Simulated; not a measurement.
# Cu3Ca3As3, a composed functional: a self-consistent calculation at fixed positions

Program: an electronic-structure code (development build), plane waves with its own PAW datasets. The cell is a known structure type with other elements put in, at an estimated volume. It was generated, and needn't be a real material.

## Input

Lengths are in Å, energies in eV and positions fractional. Keys for the starting density, mixing and convergence are left out.

```yaml
crystal:
  lattice:
    - [7.067836, 0.0, 0.0]
    - [-3.533918, 6.120928, 0.0]
    - [0.0, 0.0, 4.189292]
  atoms:
    - { symbol: Cu, position: [0.2492, 0.0, 0.0] }
    - { symbol: Cu, position: [0.7508, 0.7508, 0.0] }
    - { symbol: Cu, position: [0.0, 0.2492, 0.0] }
    - { symbol: Ca, position: [0.5854, 0.0, 0.5] }
    - { symbol: Ca, position: [0.4146, 0.4146, 0.5] }
    - { symbol: Ca, position: [0.0, 0.5854, 0.5] }
    - { symbol: As, position: [0.3333, 0.6667, 0.0] }
    - { symbol: As, position: [0.6667, 0.3333, 0.0] }
    - { symbol: As, position: [0.0, 0.0, 0.5] }
kpoints:
  mp_grid: { grid: [2, 2, 3], shift: [0, 0, 0] }
magnetization:
  spin_polarized: false
scf:
  occupations: { method: fermi_dirac }
hamiltonian:
  pseudopotentials: { kind: paw }
  xc: { exchange: pbe, correlation: pbe, exx: { coeff: 0.09 } }
basis:
  ecutwfc: 420
```

## Result

The hybrid ran on the mesh above. Its free energy and density were then corrected to a 3×3×4 mesh, by adding the change that a PBE run showed between the two meshes.

- Free energy: -39902.5476 eV per cell, -4433.6164 eV per atom (its zero depends on the PAW datasets)
- Valence electrons: 132
- k-points at the start of the run: 6
- Spin: not polarised

Electrons near each atom are the smooth valence density's integral over a sphere (radii in Å: Cu 1.40, Ca 1.40, As 1.40). The spheres may overlap, only waves up to 11 Å⁻¹ are summed, and the values aren't ionic charges.

| Atom | Electrons |
|---|---|
| Cu 1 | 18.35 |
| Cu 2 | 18.34 |
| Cu 3 | 18.35 |
| Ca 4 | 8.49 |
| Ca 5 | 8.49 |
| Ca 6 | 8.49 |
| As 7 | 14.16 |
| As 8 | 14.16 |
| As 9 | 14.04 |

Long-wave Fourier components of the smooth valence density, as the integral over the cell of the density times exp(-iG·r), in electrons:

| h k l | d, Å | Re | Im |
|---|---|---|---|
| 0 1 0 | 6.121 | 11.8 | 0.00 |
| 1 0 0 | 6.121 | 11.8 | 0.00 |
| 1 -1 0 | 6.121 | 11.8 | 0.00 |
| 0 0 1 | 4.189 | 40.2 | 0.00 |
| 1 1 0 | 3.534 | 10.2 | -18.9 |
| 1 -2 0 | 3.534 | 10.2 | -18.9 |
| 2 -1 0 | 3.534 | 10.2 | 18.9 |
| 0 1 1 | 3.457 | -1.92 | 0.00 |
| 0 1 -1 | 3.457 | -1.92 | 0.00 |
| 1 0 1 | 3.457 | -1.92 | 0.00 |
| 1 0 -1 | 3.457 | -1.92 | 0.00 |
| 1 -1 1 | 3.457 | -1.93 | 0.00 |
| 1 -1 -1 | 3.457 | -1.93 | 0.00 |
| 0 2 0 | 3.061 | -3.71 | 0.00 |

This state isn't known to be the ground state.
